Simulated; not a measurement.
# Lu4O6Zr2, r2SCAN: a self-consistent calculation at fixed positions

Program: an electronic-structure code (development build), plane waves with its own PAW datasets. The cell is a known structure type with other elements put in, at an estimated volume. It was generated, and needn't be a real material.

## Input

Lengths are in Å, energies in eV and positions fractional. Keys for the starting density, mixing and convergence are left out.

```yaml
crystal:
  lattice:
    - [3.027411, 5.054678, 0.0]
    - [3.027411, -5.054678, 0.0]
    - [2.319245, 0.0, -5.5997]
  atoms:
    - { symbol: Lu, position: [0.733, 0.267, 0.75] }
    - { symbol: Lu, position: [0.267, 0.733, 0.25] }
    - { symbol: O, position: [0.5, 0.0, 0.5] }
    - { symbol: O, position: [0.0, 0.5, 0.0] }
    - { symbol: Zr, position: [0.0919, 0.9081, 0.75] }
    - { symbol: Zr, position: [0.9081, 0.0919, 0.25] }
    - { symbol: O, position: [0.8394, 0.6762, 0.5221] }
    - { symbol: O, position: [0.3238, 0.1606, 0.9779] }
    - { symbol: O, position: [0.1606, 0.3238, 0.4779] }
    - { symbol: O, position: [0.6762, 0.8394, 0.0221] }
    - { symbol: Lu, position: [0.4195, 0.5805, 0.75] }
    - { symbol: Lu, position: [0.5805, 0.4195, 0.25] }
kpoints:
  mp_grid: { grid: [4, 4, 3], shift: [0.5, 0.5, 0.5] }
magnetization:
  spin_polarized: false
scf:
  occupations: { method: fermi_dirac }
  lower_state_search: "off"
hamiltonian:
  pseudopotentials: { kind: paw }
  xc: r2scan
basis:
  ecutwfc: 500
```

## Result

- Free energy: -70791.4074 eV per cell, -5899.2839 eV per atom (its zero depends on the PAW datasets)
- Energy extrapolated to zero smearing: -70791.2974 eV per cell
- Valence electrons: 160
- k-points at the start of the run: 16
- Spin: not polarised

Electrons near each atom are the smooth valence density's integral over a sphere (radii in Å: Lu 1.40, O 0.95, Zr 1.40). The spheres may overlap, only waves up to 11 Å⁻¹ are summed, and the values aren't ionic charges.

| Atom | Electrons |
|---|---|
| Lu 1 | 23.02 |
| Lu 2 | 23.02 |
| O 3 | 5.68 |
| O 4 | 5.68 |
| Zr 5 | 10.04 |
| Zr 6 | 10.04 |
| O 7 | 5.69 |
| O 8 | 5.69 |
| O 9 | 5.69 |
| O 10 | 5.69 |
| Lu 11 | 23.01 |
| Lu 12 | 23.01 |

Long-wave Fourier components of the smooth valence density, as its integral over the cell times exp(-iG·r), in electrons:

| h k l | d, Å | Re | Im |
|---|---|---|---|
| 1 -1 0 | 5.055 | -11.4 | 0.00 |
| 0 1 0 | 4.895 | -25.8 | 0.00 |
| 1 0 0 | 4.895 | -25.8 | 0.00 |
| 0 1 1 | 4.508 | 11.4 | 0.00 |
| 1 0 1 | 4.508 | -11.4 | 0.00 |
| 1 -1 1 | 3.752 | -8.47 | 0.00 |
| 1 -1 -1 | 3.752 | 8.47 | 0.00 |
| 0 1 -1 | 3.193 | -11.4 | 0.00 |
| 1 0 -1 | 3.193 | 11.4 | 0.00 |
| 1 -2 0 | 2.886 | 7.00 | 0.00 |
| 2 -1 0 | 2.886 | 7.00 | 0.00 |
| 0 1 2 | 2.881 | 28.4 | 0.00 |
| 1 0 2 | 2.881 | 28.4 | 0.00 |
| 1 -2 -1 | 2.801 | -49.7 | 0.00 |

This state isn't known to be the ground state.
